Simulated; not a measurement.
# PbVO3, a composed functional: a self-consistent calculation at fixed positions

Program: an electronic-structure code (development build), plane waves with its own PAW datasets. The cell matches entry 4004041 of the Crystallography Open Database, at 1.026 times its volume per atom.

## Input

Lengths are in Å, energies in eV and positions fractional. Keys for the starting density, mixing and convergence are left out.

```yaml
crystal:
  lattice:
    - [3.83603, 0.0, 0.0]
    - [0.0, 3.83603, 0.0]
    - [0.0, 0.0, 4.689918]
  atoms:
    - { symbol: Pb, position: [0.0, 0.0, 0.0] }
    - { symbol: V, position: [0.5, 0.5, 0.5677] }
    - { symbol: O, position: [0.5, 0.5, 0.2087] }
    - { symbol: O, position: [0.5, 0.0, 0.6919] }
    - { symbol: O, position: [0.0, 0.5, 0.6919] }
kpoints:
  mp_grid: { grid: [3, 3, 2], shift: [0, 0, 0] }
magnetization:
  spin_polarized: false
scf:
  occupations: { method: fermi_dirac }
hamiltonian:
  pseudopotentials: { kind: paw }
  xc: { exchange: pbe, correlation: pbe, exx: { coeff: 0.165 } }
basis:
  ecutwfc: 420
```

## Result

The hybrid ran on the mesh above. Its free energy and density were then corrected to a 5×5×4 mesh, by adding the change that a PBE run showed between the two meshes.

- Free energy: -16521.8743 eV per cell, -3304.3749 eV per atom (its zero depends on the PAW datasets)
- Valence electrons: 45
- k-points at the start of the run: 6
- Spin: not polarised

Electrons near each atom are the smooth valence density's integral over a sphere (radii in Å: Pb 1.40, V 1.40, O 0.95). The spheres may overlap, only waves up to 11 Å⁻¹ are summed, and the values aren't ionic charges.

| Atom | Electrons |
|---|---|
| Pb 1 | 11.88 |
| V 2 | 13.23 |
| O 3 | 5.69 |
| O 4 | 5.71 |
| O 5 | 5.71 |

Long-wave Fourier components of the smooth valence density, as its integral over the cell times exp(-iG·r), in electrons:

| h k l | d, Å | Re | Im |
|---|---|---|---|
| 0 0 1 | 4.690 | -1.62 | 9.12 |
| 0 1 0 | 3.836 | -5.27 | 0.00 |
| 1 0 0 | 3.836 | -5.27 | 0.00 |
| 0 1 1 | 2.969 | 13.7 | 0.95 |
| 0 1 -1 | 2.969 | 13.7 | -0.95 |
| 1 0 1 | 2.969 | 13.7 | 0.95 |
| 1 0 -1 | 2.969 | 13.7 | -0.95 |
| 1 1 0 | 2.712 | 9.99 | 0.00 |
| 1 -1 0 | 2.712 | 9.99 | 0.00 |
| 1 1 1 | 2.348 | 3.01 | -7.76 |
| 1 1 -1 | 2.348 | 3.01 | 7.76 |
| 1 -1 1 | 2.348 | 3.01 | -7.76 |
| 1 -1 -1 | 2.348 | 3.01 | 7.76 |
| 0 0 2 | 2.345 | 1.35 | -11.9 |

This state isn't known to be the ground state.
